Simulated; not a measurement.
# NaBrF2, ωPBEh with spin-orbit coupling: a self-consistent calculation at fixed positions

Program: an electronic-structure code (development build), plane waves with its own PAW datasets. The cell is a known structure type with other elements put in, at an estimated volume. It was generated, and needn't be a real material.

## Input

Lengths are in Å, energies in eV and positions fractional. Keys for the starting density, mixing and convergence are left out.

```yaml
crystal:
  lattice:
    - [3.440625, 0.0, 0.0]
    - [-1.720313, 2.979673, 0.0]
    - [0.0, -1.986445, 5.893761]
  atoms:
    - { symbol: Na, position: [0.5, 0.0, 0.5] }
    - { symbol: Br, position: [0.0, 0.0, 0.0] }
    - { symbol: F, position: [0.262, 0.524, 0.786] }
    - { symbol: F, position: [0.738, 0.476, 0.214] }
kpoints:
  mp_grid: { grid: [4, 4, 2], shift: [0, 0, 0] }
magnetization:
  noncollinear: true
  spin_orbit: true
scf:
  occupations: { method: gaussian, width: 0.0132 }
hamiltonian:
  pseudopotentials: { kind: paw_fr }
  xc: wpbeh
basis:
  ecutwfc: 420
```

## Result

The hybrid ran on the mesh above. Its free energy and density were then corrected to a 6×6×3 mesh, by adding the change that a PBE run showed between the two meshes.

- Free energy: -5884.4668 eV per cell, -1471.1167 eV per atom (its zero depends on the PAW datasets)
- Valence electrons: 30
- k-points at the start of the run: 14
- Spin: spinor wavefunctions, with every site's spin moment under 0.01 μB

Electrons near each atom are the smooth valence density's integral over a sphere (radii in Å: Na 1.40, Br 1.40, F 0.96). The spheres may overlap, only waves up to 11 Å⁻¹ are summed, and the values aren't ionic charges.

| Atom | Electrons |
|---|---|
| Na 1 | 8.17 |
| Br 2 | 5.79 |
| F 3 | 6.69 |
| F 4 | 6.69 |

Long-wave Fourier components of the smooth valence density, as its integral over the cell times exp(-iG·r), in electrons:

| h k l | d, Å | Re | Im |
|---|---|---|---|
| 0 0 1 | 5.894 | 0.41 | 0.00 |
| 0 0 2 | 2.947 | -0.84 | 0.00 |
| 0 1 -1 | 2.938 | -4.72 | 0.00 |
| 1 0 0 | 2.938 | -4.72 | 0.00 |
| 1 -1 0 | 2.938 | -4.72 | 0.00 |
| 0 1 0 | 2.824 | -1.54 | 0.00 |
| 1 0 -1 | 2.824 | -1.54 | 0.00 |
| 1 -1 1 | 2.824 | -1.54 | 0.00 |
| 0 1 -2 | 2.471 | 17.2 | 0.00 |
| 1 0 1 | 2.471 | 17.2 | 0.00 |
| 1 -1 -1 | 2.471 | 17.2 | 0.00 |
| 0 1 1 | 2.279 | -7.80 | 0.00 |
| 1 -1 2 | 2.279 | -7.80 | 0.00 |
| 1 0 -2 | 2.279 | -7.80 | 0.00 |

A later search on this cell and these settings reached a state 142 meV per atom lower, so the state above isn't the ground state.
